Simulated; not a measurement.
# Si2TbCo2, PBE +U: a self-consistent calculation at fixed positions

Program: an electronic-structure code (development build), plane waves with its own PAW datasets. The cell is a known structure type with other elements put in, at an estimated volume. It was generated, and needn't be a real material.

## Input

Lengths are in Å, energies in eV and positions fractional. Keys for the starting density, mixing and convergence are left out.

```yaml
crystal:
  lattice:
    - [0.0, 3.97067772, 0.0]
    - [3.97067772, 0.0, 0.0]
    - [1.98533886, 1.98533886, -4.9683611]
  atoms:
    - { symbol: Si, position: [0.38, 0.38, 0.24], spin: 0.0 }
    - { symbol: Si, position: [0.62, 0.62, 0.76], spin: 0.0 }
    - { symbol: Tb, position: [0.0, 0.0, 0.0], spin: 6.0 }
    - { symbol: Co, position: [0.75, 0.25, 0.5], spin: 3.0 }
    - { symbol: Co, position: [0.25, 0.75, 0.5], spin: 3.0 }
kpoints:
  mp_grid: { grid: [5, 5, 4], shift: [0.0, 0.0, 0.0] }
magnetization:
  spin_polarized: true
scf:
  occupations: { method: fermi_dirac, width: 0.1336 }
hamiltonian:
  pseudopotentials: { kind: paw }
  xc: pbe
  hubbard:
    projectors: all-electron-ortho-atomic
    sites:
      - { species: Co, l: d, u_eff: 6.37 }
      - { species: Tb, l: f, u_eff: 3.04 }
basis:
  ecutwfc: 420
```

## Result

- Free energy: -21464.6316 eV per cell, -4292.9263 eV per atom (its zero depends on the PAW datasets)
- Energy extrapolated to zero smearing: -21464.5988 eV per cell
- Valence electrons: 61
- k-points at the start of the run: 51 (the crystal's symmetry wasn't imposed)
- Spin: collinear
- Total spin moment of the cell: about 6.0 μB

Electrons near each atom are the smooth valence density's integral over a sphere (radii in Å: Si 1.40, Tb 1.40, Co 1.39). The spheres may overlap, only waves up to 11 Å⁻¹ are summed, and the values aren't ionic charges. The spin moments are the program's own, from other spheres that don't overlap.

| Atom | Electrons | Spin moment, μB |
|---|---|---|
| Si 1 | 3.71 | -0.01 |
| Si 2 | 3.71 | -0.01 |
| Tb 3 | 16.76 | 6.04 |
| Co 4 | 16.76 | 1.80 |
| Co 5 | 16.75 | -1.82 |

Long-wave Fourier components of the smooth valence density, as its integral over the cell times exp(-iG·r), in electrons:

| h k l | d, Å | Re | Im |
|---|---|---|---|
| 0 0 1 | 4.968 | -14.5 | 0.00 |
| 0 1 0 | 3.687 | 10.7 | 0.00 |
| 0 1 1 | 3.687 | 10.7 | 0.00 |
| 1 0 0 | 3.687 | 10.7 | 0.00 |
| 1 0 1 | 3.687 | 10.7 | 0.00 |
| 1 1 1 | 2.808 | -11.7 | 0.00 |
| 1 -1 0 | 2.808 | -11.7 | 0.00 |
| 0 1 2 | 2.543 | 10.7 | 0.00 |
| 0 1 -1 | 2.543 | 10.7 | 0.00 |
| 1 0 2 | 2.543 | 10.7 | 0.00 |
| 1 0 -1 | 2.543 | 10.7 | 0.00 |
| 0 0 2 | 2.484 | 31.1 | 0.00 |
| 1 1 0 | 2.444 | 31.9 | 0.00 |
| 1 1 2 | 2.444 | 31.9 | 0.00 |

This state isn't known to be the ground state. An open f shell has many self-consistent states, and a run often ends in a higher one.
